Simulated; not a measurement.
# Te2I2Bi2, LDA: a self-consistent calculation at fixed positions

Program: an electronic-structure code (development build), plane waves with its own PAW datasets. The cell is strained, with displaced atoms. It was generated, and needn't be a real material.

## Input

Lengths are in Å, energies in eV and positions fractional. Keys for the starting density, mixing and convergence are left out.

```yaml
crystal:
  lattice:
    - [6.667445, 3.66848, -0.060353]
    - [-2.231614, 3.684298, 0.053751]
    - [-0.089726, 0.045808, 6.541545]
  atoms:
    - { symbol: Te, position: [0.330673, 0.012335, 0.425339] }
    - { symbol: Te, position: [0.818573, 0.498293, 0.432001] }
    - { symbol: I, position: [0.172851, 0.480637, 0.71928] }
    - { symbol: I, position: [0.6718, 0.01602, 0.721207] }
    - { symbol: Bi, position: [0.988426, 0.960099, 0.011343] }
    - { symbol: Bi, position: [0.50272, 0.516468, 0.008682] }
kpoints:
  mp_grid: { grid: [3, 4, 3], shift: [0.5, 0.0, 0.5] }
magnetization:
  spin_polarized: false
scf:
  occupations: { method: fermi_dirac }
  lower_state_search: "off"
hamiltonian:
  pseudopotentials: { kind: paw }
  xc: lda
basis:
  ecutwfc: 420
```

## Result

- Free energy: -52535.7145 eV per cell, -8755.9524 eV per atom (its zero depends on the PAW datasets)
- Energy extrapolated to zero smearing: -52535.6755 eV per cell
- Valence electrons: 96
- k-points at the start of the run: 19
- Spin: not polarised

Electrons near each atom are the smooth valence density's integral over a sphere (radii in Å: Te 1.40, I 1.40, Bi 1.40). The spheres may overlap, only waves up to 11 Å⁻¹ are summed, and the values aren't ionic charges.

| Atom | Electrons |
|---|---|
| Te 1 | 13.98 |
| Te 2 | 14.00 |
| I 3 | 15.00 |
| I 4 | 15.03 |
| Bi 5 | 12.65 |
| Bi 6 | 12.66 |

Long-wave Fourier components of the smooth valence density, as its integral over the cell times exp(-iG·r), in electrons:

| h k l | d, Å | Re | Im |
|---|---|---|---|
| 1 0 0 | 7.603 | -1.10 | 1.63 |
| 0 0 1 | 6.539 | -5.47 | 15.4 |
| 1 0 -1 | 4.996 | 0.72 | 0.25 |
| 1 0 1 | 4.920 | 0.43 | 0.90 |
| 0 1 0 | 4.303 | -0.29 | -0.19 |
| 1 -1 0 | 3.813 | -1.12 | -0.07 |
| 2 0 0 | 3.801 | -7.24 | -0.76 |
| 1 1 0 | 3.680 | -3.29 | 3.18 |
| 0 1 1 | 3.636 | 2.40 | 4.11 |
| 0 1 -1 | 3.554 | -2.15 | 4.98 |
| 1 -1 -1 | 3.337 | 53.9 | 19.5 |
| 2 0 -1 | 3.309 | 5.31 | -2.55 |
| 0 0 2 | 3.270 | 9.40 | 5.89 |
| 2 0 1 | 3.264 | 54.4 | -18.1 |

This state isn't known to be the ground state.
